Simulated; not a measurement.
# Se8P2Cu6, PBE: a self-consistent calculation at fixed positions

Program: an electronic-structure code (development build), plane waves with its own PAW datasets. The cell is strained, with displaced atoms. It was generated, and needn't be a real material.

## Input

Lengths are in Å, energies in eV and positions fractional. Keys for the starting density, mixing and convergence are left out.

```yaml
crystal:
  lattice:
    - [7.855379, 0.075961, 0.086493]
    - [0.06579, 6.626589, 0.056212]
    - [0.071772, 0.053856, 6.575175]
  atoms:
    - { symbol: Se, position: [0.495982, 0.672032, 0.639645] }
    - { symbol: Se, position: [0.988941, 0.315861, 0.151883] }
    - { symbol: P, position: [0.507366, 0.66821, 0.988619] }
    - { symbol: P, position: [0.99645, 0.323946, 0.512109] }
    - { symbol: Se, position: [0.497, 0.367485, 0.130465] }
    - { symbol: Se, position: [0.996046, 0.639547, 0.614797] }
    - { symbol: Cu, position: [0.258629, 0.184094, 0.993656] }
    - { symbol: Cu, position: [0.24694, 0.807967, 0.478032] }
    - { symbol: Cu, position: [0.740943, 0.174694, 0.98287] }
    - { symbol: Cu, position: [0.750462, 0.81763, 0.46928] }
    - { symbol: Se, position: [0.239855, 0.169783, 0.60694] }
    - { symbol: Se, position: [0.261357, 0.842235, 0.11452] }
    - { symbol: Se, position: [0.762008, 0.15891, 0.610638] }
    - { symbol: Se, position: [0.741759, 0.834005, 0.112577] }
    - { symbol: Cu, position: [0.495331, 0.348011, 0.520496] }
    - { symbol: Cu, position: [0.001824, 0.646821, 0.9955] }
kpoints:
  mp_grid: { grid: [3, 3, 3], shift: [0.5, 0.5, 0.5] }
magnetization:
  spin_polarized: false
scf:
  occupations: { method: fermi_dirac }
  lower_state_search: "off"
hamiltonian:
  pseudopotentials: { kind: paw }
  xc: pbe
basis:
  ecutwfc: 420
```

## Result

- Free energy: -85016.9342 eV per cell, -5313.5584 eV per atom (its zero depends on the PAW datasets)
- Energy extrapolated to zero smearing: -85016.9214 eV per cell
- Valence electrons: 252
- k-points at the start of the run: 14
- Spin: not polarised

Electrons near each atom are the smooth valence density's integral over a sphere (radii in Å: Se 1.40, P 1.39, Cu 1.40). The spheres may overlap, only waves up to 11 Å⁻¹ are summed, and the values aren't ionic charges.

| Atom | Electrons |
|---|---|
| Se 1 | 15.18 |
| Se 2 | 15.13 |
| P 3 | 4.75 |
| P 4 | 4.86 |
| Se 5 | 15.21 |
| Se 6 | 15.21 |
| Cu 7 | 18.52 |
| Cu 8 | 18.55 |
| Cu 9 | 18.55 |
| Cu 10 | 18.59 |
| Se 11 | 15.15 |
| Se 12 | 15.08 |
| Se 13 | 15.17 |
| Se 14 | 15.14 |
| Cu 15 | 18.58 |
| Cu 16 | 18.45 |

Long-wave Fourier components of the smooth valence density, as the integral over the cell of the density times exp(-iG·r), in electrons:

| h k l | d, Å | Re | Im |
|---|---|---|---|
| 1 0 0 | 7.853 | -1.38 | 0.29 |
| 0 1 0 | 6.625 | 2.60 | -0.01 |
| 0 0 1 | 6.573 | -1.84 | -2.31 |
| 1 1 0 | 5.113 | -0.01 | 18.8 |
| 1 0 1 | 5.095 | 19.5 | -1.11 |
| 1 -1 0 | 5.016 | 1.01 | -14.7 |
| 1 0 -1 | 4.988 | 19.3 | 3.32 |
| 0 1 1 | 4.705 | 7.19 | -25.4 |
| 0 1 -1 | 4.628 | -2.75 | -19.6 |
| 1 1 1 | 4.089 | -17.2 | 0.20 |
| 1 -1 1 | 3.990 | -12.6 | -3.98 |
| 1 -1 -1 | 3.985 | -14.4 | 0.07 |
| 1 1 -1 | 3.984 | -10.4 | -0.63 |
| 2 0 0 | 3.926 | -26.8 | 4.08 |

This state isn't known to be the ground state.
